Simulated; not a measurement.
# Na2Pt2Pd, a composed functional: a self-consistent calculation at fixed positions

Program: an electronic-structure code (development build), plane waves with its own PAW datasets. The cell is a known structure type with other elements put in, at an estimated volume. It was generated, and needn't be a real material.

## Input

Lengths are in Å, energies in eV and positions fractional. Keys for the starting density, mixing and convergence are left out.

```yaml
crystal:
  lattice:
    - [0.0, 3.274402, 0.0]
    - [4.813444, 0.0, 0.0]
    - [2.406722, 1.637201, -5.032857]
  atoms:
    - { symbol: Na, position: [0.32, 0.32, 0.36] }
    - { symbol: Na, position: [0.68, 0.68, 0.64] }
    - { symbol: Pt, position: [0.36, 0.86, 0.28] }
    - { symbol: Pt, position: [0.64, 0.14, 0.72] }
    - { symbol: Pd, position: [0.0, 0.0, 0.0], spin: 1.0 }
kpoints:
  mp_grid: { grid: [4, 3, 2], shift: [0, 0, 0] }
magnetization:
  spin_polarized: true
scf:
  occupations: { method: fermi_dirac, width: 0.1235 }
hamiltonian:
  pseudopotentials: { kind: paw }
  xc:
    exchange: pbe
    correlation: pbe
    exx: { coeff: 0.492, omega: 0.235 }
basis:
  ecutwfc: 420
```

## Result

The hybrid ran on the mesh above. Its free energy and density were then corrected to a 6×4×4 mesh, by adding the change that a PBE run showed between the two meshes.

- Free energy: -34997.3315 eV per cell, -6999.4663 eV per atom (its zero depends on the PAW datasets)
- Valence electrons: 72
- Spin: collinear, with every site's spin moment under 0.01 μB

Electrons near each atom are the smooth valence density's integral over a sphere (radii in Å: Na 1.40, Pt 1.40, Pd 1.40). The spheres may overlap, only waves up to 11 Å⁻¹ are summed, and the values aren't ionic charges.

| Atom | Electrons |
|---|---|
| Na 1 | 8.98 |
| Na 2 | 8.98 |
| Pt 3 | 17.85 |
| Pt 4 | 17.85 |
| Pd 5 | 19.06 |

Long-wave Fourier components of the smooth valence density, as its integral over the cell times exp(-iG·r), in electrons:

| h k l | d, Å | Re | Im |
|---|---|---|---|
| 0 0 1 | 5.033 | -0.40 | 0.00 |
| 0 1 0 | 4.343 | 26.0 | 0.00 |
| 0 1 1 | 4.343 | 26.0 | 0.00 |
| 1 0 0 | 3.114 | -8.23 | 0.00 |
| 1 0 1 | 3.114 | -8.22 | 0.00 |
| 0 1 2 | 2.752 | 5.66 | 0.00 |
| 0 1 -1 | 2.752 | 5.66 | 0.00 |
| 1 1 1 | 2.707 | 3.51 | 0.00 |
| 1 -1 0 | 2.707 | 3.53 | 0.00 |
| 0 0 2 | 2.516 | -9.31 | 0.00 |
| 0 2 1 | 2.407 | 38.1 | 0.00 |
| 1 1 0 | 2.384 | 5.04 | 0.00 |
| 1 -1 1 | 2.384 | 5.04 | 0.00 |
| 1 1 2 | 2.384 | 5.04 | 0.00 |

This state isn't known to be the ground state.
